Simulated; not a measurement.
# Lu, a composed functional: a self-consistent calculation at fixed positions

Program: an electronic-structure code (development build), plane waves with its own PAW datasets. The system is an isolated atom, molecule or cluster in a periodic box.

## Input

Lengths are in Å, energies in eV and positions fractional. Keys for the starting density, mixing and convergence are left out.

```yaml
crystal:
  lattice:
    - [8.327156, 0.0, 0.0]
    - [0.0, 11.160393, 0.0]
    - [0.0, 0.0, 8.341081]
  atoms:
    - { symbol: Lu, position: [0.618153, 0.184856, 0.256251] }
kpoints:
  mp_grid: { grid: [1, 1, 1], shift: [0.0, 0.0, 0.0] }
magnetization:
  spin_polarized: false
scf:
  occupations: { method: cold, width: 0.0228 }
  lower_state_search: "off"
hamiltonian:
  pseudopotentials: { kind: paw }
  xc: { exchange: r2scan, correlation: pbesol }
basis:
  ecutwfc: 500
```

## Result

- Free energy: -14750.3849 eV per cell, -14750.3849 eV per atom (its zero depends on the PAW datasets)
- Energy extrapolated to zero smearing: -14750.3824 eV per cell
- Valence electrons: 25
- k-points at the start of the run: 1
- Spin: not polarised

Electrons near each atom are the smooth valence density's integral over a sphere (radii in Å: Lu 1.40). The spheres may overlap, only waves up to 11 Å⁻¹ are summed, and the values aren't ionic charges.

| Atom | Electrons |
|---|---|
| Lu 1 | 22.67 |

Long-wave Fourier components of the smooth valence density, as its integral over the cell times exp(-iG·r), in electrons:

| h k l | d, Å | Re | Im |
|---|---|---|---|
| 0 1 0 | 11.160 | 9.58 | -22.1 |
| 0 0 1 | 8.341 | -0.91 | -23.3 |
| 1 0 0 | 8.327 | -17.1 | 15.7 |
| 0 1 1 | 6.681 | -21.0 | -8.15 |
| 0 1 -1 | 6.681 | 20.3 | 9.78 |
| 1 1 0 | 6.674 | 7.37 | 21.3 |
| 1 -1 0 | 6.674 | -20.6 | -9.17 |
| 1 0 1 | 5.893 | 15.4 | 15.5 |
| 1 0 -1 | 5.893 | -14.1 | -16.7 |
| 0 2 0 | 5.580 | -15.0 | -16.0 |
| 1 1 1 | 5.211 | 19.8 | -7.73 |
| 1 1 -1 | 5.211 | -20.3 | 6.15 |
| 1 -1 1 | 5.211 | -7.88 | 19.7 |
| 1 -1 -1 | 5.211 | 9.40 | -19.1 |

This state isn't known to be the ground state.
